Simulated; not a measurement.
# Ge2O8Cd2Li4, a composed functional: a self-consistent calculation at fixed positions

Program: an electronic-structure code (development build), plane waves with its own PAW datasets. The cell is a known structure type with other elements put in, at an estimated volume, with no exact symmetry. It was generated, and needn't be a real material.

## Input

Lengths are in Å, energies in eV and positions fractional. Keys for the starting density, mixing and convergence are left out.

```yaml
crystal:
  lattice:
    - [6.53764477, -0.04538499, 0.08610365]
    - [-0.03738741, 5.26057192, -0.0097548]
    - [0.06652337, -0.00914848, 4.96350762]
  atoms:
    - { symbol: Ge, position: [0.506437, 0.211802, 0.003386] }
    - { symbol: Ge, position: [0.017527, 0.803359, 0.528575] }
    - { symbol: O, position: [0.49603, 0.22295, 0.361726] }
    - { symbol: O, position: [0.01014, 0.79813, 0.8781] }
    - { symbol: O, position: [0.319677, 0.334612, 0.897589] }
    - { symbol: O, position: [0.222248, 0.677955, 0.392924] }
    - { symbol: O, position: [0.705177, 0.303672, 0.892001] }
    - { symbol: O, position: [0.792023, 0.669147, 0.36358] }
    - { symbol: Cd, position: [0.029677, 0.165613, 0.015273] }
    - { symbol: Cd, position: [0.521426, 0.835908, 0.510424] }
    - { symbol: Li, position: [0.259271, 0.366495, 0.519102] }
    - { symbol: Li, position: [0.217172, 0.671024, 0.03315] }
    - { symbol: Li, position: [0.714649, 0.325251, 0.485063] }
    - { symbol: Li, position: [0.77541, 0.681443, 0.052379] }
    - { symbol: O, position: [0.983365, 0.175096, 0.438475] }
    - { symbol: O, position: [0.507509, 0.837926, 0.902932] }
kpoints:
  mp_grid: { grid: [3, 4, 4], shift: [0.5, 0.0, 0.0] }
magnetization:
  spin_polarized: false
scf:
  occupations: { method: fermi_dirac, width: 0.083 }
  lower_state_search: "off"
hamiltonian:
  pseudopotentials: { kind: paw }
  xc: { exchange: { b88: 0.23, rpw86: 0.77 }, correlation: pbe }
basis:
  ecutwfc: 420
```

## Result

- Free energy: -30635.2213 eV per cell, -1914.7013 eV per atom (its zero depends on the PAW datasets)
- Energy extrapolated to zero smearing: -30635.2213 eV per cell
- Valence electrons: 128
- k-points at the start of the run: 26
- Spin: not polarised

Electrons near each atom are the smooth valence density's integral over a sphere (radii in Å: Ge 1.40, O 0.95, Cd 1.40, Li 1.40). The spheres may overlap, only waves up to 11 Å⁻¹ are summed, and the values aren't ionic charges.

| Atom | Electrons |
|---|---|
| Ge 1 | 16.90 |
| Ge 2 | 14.87 |
| O 3 | 5.83 |
| O 4 | 5.86 |
| O 5 | 6.06 |
| O 6 | 5.92 |
| O 7 | 6.06 |
| O 8 | 5.80 |
| Cd 9 | 18.95 |
| Cd 10 | 19.14 |
| Li 11 | 4.14 |
| Li 12 | 4.43 |
| Li 13 | 4.52 |
| Li 14 | 4.92 |
| O 15 | 5.64 |
| O 16 | 5.70 |

Long-wave Fourier components of the smooth valence density, as the integral over the cell of the density times exp(-iG·r), in electrons:

| h k l | d, Å | Re | Im |
|---|---|---|---|
| 1 0 0 | 6.535 | -1.70 | -1.18 |
| 0 1 0 | 5.260 | 17.6 | -0.66 |
| 0 0 1 | 4.962 | 0.61 | -0.02 |
| 1 -1 0 | 4.126 | 2.76 | -0.93 |
| 1 1 0 | 4.070 | 0.32 | 2.37 |
| 1 0 1 | 4.004 | 5.22 | -4.72 |
| 1 0 -1 | 3.902 | 3.18 | -1.25 |
| 0 1 -1 | 3.616 | 2.63 | -40.0 |
| 0 1 1 | 3.603 | -2.51 | -35.1 |
| 2 0 0 | 3.268 | 42.0 | -10.6 |
| 1 -1 1 | 3.203 | 9.19 | -4.98 |
| 1 1 1 | 3.168 | 3.15 | 2.29 |
| 1 -1 -1 | 3.143 | 9.45 | -3.80 |
| 1 1 -1 | 3.126 | 7.24 | -0.94 |

This state isn't known to be the ground state.
